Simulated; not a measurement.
# O4CuSc2, revPBE: a self-consistent calculation at fixed positions

Program: an electronic-structure code (development build), plane waves with its own PAW datasets. The cell is a known structure type with other elements put in, then strained and with its atoms displaced. It was generated, and needn't be a real material.

## Input

Lengths are in Å, energies in eV and positions fractional. Keys for the starting density, mixing and convergence are left out.

```yaml
crystal:
  lattice:
    - [-0.031802, 3.719327, -0.021156]
    - [3.584155, -0.031802, 0.025295]
    - [1.737094, 1.876449, -5.595317]
  atoms:
    - { symbol: O, position: [0.51189, 0.021572, 0.992102] }
    - { symbol: O, position: [0.993112, 0.482086, 0.99924] }
    - { symbol: O, position: [0.767175, 0.237571, 0.488205] }
    - { symbol: O, position: [0.251935, 0.761902, 0.502155] }
    - { symbol: Cu, position: [0.001154, 0.00278, 0.009372] }
    - { symbol: Sc, position: [0.371962, 0.369124, 0.29443] }
    - { symbol: Sc, position: [0.65692, 0.64898, 0.711353] }
kpoints:
  mp_grid: { grid: [5, 5, 3], shift: [0.5, 0.0, 0.0] }
magnetization:
  spin_polarized: false
scf:
  occupations: { method: fermi_dirac }
  lower_state_search: "off"
hamiltonian:
  pseudopotentials: { kind: paw }
  xc: revpbe
basis:
  ecutwfc: 420
```

## Result

- Free energy: -13188.1611 eV per cell, -1884.0230 eV per atom (its zero depends on the PAW datasets)
- Energy extrapolated to zero smearing: -13188.1537 eV per cell
- Valence electrons: 65
- k-points at the start of the run: 38
- Spin: not polarised

Electrons near each atom are the smooth valence density's integral over a sphere (radii in Å: O 0.95, Cu 1.40, Sc 1.40). The spheres may overlap, only waves up to 11 Å⁻¹ are summed, and the values aren't ionic charges.

| Atom | Electrons |
|---|---|
| O 1 | 5.75 |
| O 2 | 5.82 |
| O 3 | 5.72 |
| O 4 | 5.73 |
| Cu 5 | 20.12 |
| Sc 6 | 9.77 |
| Sc 7 | 9.70 |

Long-wave Fourier components of the smooth valence density, as its integral over the cell times exp(-iG·r), in electrons:

| h k l | d, Å | Re | Im |
|---|---|---|---|
| 0 0 1 | 5.597 | 12.5 | -0.98 |
| 1 0 1 | 3.541 | 6.98 | 0.26 |
| 1 0 0 | 3.517 | 7.06 | 1.25 |
| 0 1 0 | 3.427 | 7.12 | -0.97 |
| 0 1 1 | 3.399 | 6.00 | -1.58 |
| 0 0 2 | 2.798 | 20.9 | -0.26 |
| 1 0 2 | 2.649 | 23.6 | -2.91 |
| 1 0 -1 | 2.619 | 23.0 | 0.69 |
| 1 -1 0 | 2.603 | 8.29 | 0.28 |
| 0 1 -1 | 2.603 | 23.2 | -1.00 |
| 0 1 2 | 2.567 | 24.8 | -3.31 |
| 1 1 1 | 2.558 | 8.06 | -2.71 |
| 1 -1 1 | 2.377 | 10.4 | -0.93 |
| 1 -1 -1 | 2.344 | 9.91 | 0.47 |

This state isn't known to be the ground state.
